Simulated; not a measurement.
# ZnEr, a composed functional: a self-consistent calculation at fixed positions

Program: an electronic-structure code (development build), plane waves with its own PAW datasets. The cell is a known structure type with other elements put in, then strained and with its atoms displaced. It was generated, and needn't be a real material.

## Input

Lengths are in Å, energies in eV and positions fractional. Keys for the starting density, mixing and convergence are left out.

```yaml
crystal:
  lattice:
    - [3.407244, -0.034704, -0.073569]
    - [-0.034704, 3.356301, 0.006575]
    - [-0.073569, 0.006575, 3.30613]
  atoms:
    - { symbol: Zn, position: [0.981405, 0.986382, 0.013613] }
    - { symbol: Er, position: [0.521395, 0.513453, 0.580059] }
kpoints:
  mp_grid: { grid: [5, 5, 5], shift: [0.0, 0.0, 0.5] }
magnetization:
  spin_polarized: false
scf:
  occupations: { method: fermi_dirac, width: 0.0403 }
  lower_state_search: "off"
hamiltonian:
  pseudopotentials: { kind: paw }
  xc: { exchange: slater, correlation: pbe }
basis:
  ecutwfc: 420
```

## Result

- Free energy: -14996.3411 eV per cell, -7498.1705 eV per atom (its zero depends on the PAW datasets)
- Energy extrapolated to zero smearing: -14996.2741 eV per cell
- Valence electrons: 34
- k-points at the start of the run: 63
- Spin: not polarised

Electrons near each atom are the smooth valence density's integral over a sphere (radii in Å: Zn 1.40, Er 1.40). The spheres may overlap, only waves up to 11 Å⁻¹ are summed, and the values aren't ionic charges.

| Atom | Electrons |
|---|---|
| Zn 1 | 11.46 |
| Er 2 | 20.19 |

Long-wave Fourier components of the smooth valence density, as its integral over the cell times exp(-iG·r), in electrons:

| h k l | d, Å | Re | Im |
|---|---|---|---|
| 1 0 0 | 3.404 | -6.58 | 3.18 |
| 0 1 0 | 3.356 | -6.57 | 2.09 |
| 0 0 1 | 3.304 | -4.64 | 6.70 |
| 1 0 -1 | 2.425 | 18.7 | 5.93 |
| 1 -1 0 | 2.415 | 19.6 | -0.38 |
| 1 1 0 | 2.366 | 18.9 | -1.18 |
| 0 1 1 | 2.358 | 17.2 | -6.68 |
| 0 1 -1 | 2.350 | 18.1 | 6.11 |
| 1 0 1 | 2.321 | 16.6 | -6.85 |
| 1 -1 -1 | 1.981 | -2.97 | -3.74 |
| 1 1 -1 | 1.950 | -3.70 | -1.05 |
| 1 -1 1 | 1.919 | -2.29 | 4.83 |
| 1 1 1 | 1.898 | -1.30 | 7.10 |
| 2 0 0 | 1.702 | 13.3 | -0.93 |

This state isn't known to be the ground state.
